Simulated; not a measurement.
# SrZrO3K2P2Cu2, r2SCAN: a self-consistent calculation at fixed positions

Program: an electronic-structure code (development build), plane waves with its own PAW datasets. The cell is a stack of two films. It was generated, and needn't be a real material.

## Input

Lengths are in Å, energies in eV and positions fractional. Keys for the starting density, mixing and convergence are left out.

```yaml
crystal:
  lattice:
    - [4.147953, 0.00262, 0.053977]
    - [0.00262, 4.015471, -0.024028]
    - [0.162066, -0.072143, 12.449861]
  atoms:
    - { symbol: Sr, position: [0.302574, 0.891507, 0.236043] }
    - { symbol: Zr, position: [0.810355, 0.365975, 0.080433] }
    - { symbol: O, position: [0.83184, 0.363853, 0.227209] }
    - { symbol: O, position: [0.317522, 0.393992, 0.07319] }
    - { symbol: O, position: [0.810415, 0.873002, 0.07541] }
    - { symbol: K, position: [0.743069, 0.413216, 0.796479] }
    - { symbol: K, position: [0.26899, 0.929029, 0.610764] }
    - { symbol: P, position: [0.748475, 0.447667, 0.498313] }
    - { symbol: P, position: [0.262271, 0.921702, 0.901487] }
    - { symbol: Cu, position: [0.750664, 0.911345, 0.390117] }
    - { symbol: Cu, position: [0.272592, 0.419005, 0.388301] }
kpoints:
  mp_grid: { grid: [4, 5, 2], shift: [0.0, 0.5, 0.5] }
magnetization:
  spin_polarized: true
scf:
  occupations: { method: fermi_dirac }
hamiltonian:
  pseudopotentials: { kind: paw }
  xc: r2scan
basis:
  ecutwfc: 500
```

## Result

- Free energy: -27325.4166 eV per cell, -2484.1288 eV per atom (its zero depends on the PAW datasets)
- Energy extrapolated to zero smearing: -27325.3897 eV per cell
- Valence electrons: 106
- k-points at the start of the run: 20
- Spin: collinear
- Total spin moment of the cell: about 2.1 μB

Electrons near each atom are the smooth valence density's integral over a sphere (radii in Å: Sr 1.40, Zr 1.40, O 0.95, K 1.40, P 1.39, Cu 1.40). The spheres may overlap, only waves up to 11 Å⁻¹ are summed, and the values aren't ionic charges. The spin moments are the program's own, from other spheres that don't overlap.

| Atom | Electrons | Spin moment, μB |
|---|---|---|
| Sr 1 | 8.10 | 0.00 |
| Zr 2 | 10.92 | -0.01 |
| O 3 | 5.75 | 0.01 |
| O 4 | 5.73 | 0.13 |
| O 5 | 5.80 | 0.10 |
| K 6 | 7.89 | 0.05 |
| K 7 | 7.88 | 0.01 |
| P 8 | 4.53 | 0.00 |
| P 9 | 4.02 | 1.15 |
| Cu 10 | 18.45 | 0.00 |
| Cu 11 | 18.39 | 0.00 |

Long-wave Fourier components of the smooth valence density, as its integral over the cell times exp(-iG·r), in electrons:

| h k l | d, Å | Re | Im |
|---|---|---|---|
| 0 0 1 | 12.446 | -11.3 | -33.6 |
| 0 0 2 | 6.223 | 5.56 | 15.0 |
| 0 0 3 | 4.149 | 8.54 | -31.7 |
| 1 0 0 | 4.147 | -0.35 | 6.27 |
| 0 1 0 | 4.015 | -4.53 | -4.68 |
| 1 0 1 | 3.965 | 6.44 | 6.14 |
| 1 0 -1 | 3.904 | 2.49 | 8.66 |
| 0 1 -1 | 3.835 | -4.12 | -7.84 |
| 0 1 1 | 3.808 | -7.33 | -4.48 |
| 1 0 2 | 3.493 | -0.49 | -3.62 |
| 1 0 -2 | 3.410 | 0.86 | 4.53 |
| 0 1 -2 | 3.392 | 1.82 | 2.48 |
| 0 1 2 | 3.356 | -1.91 | -1.27 |
| 0 0 4 | 3.111 | -27.4 | -5.52 |

This state isn't known to be the ground state.
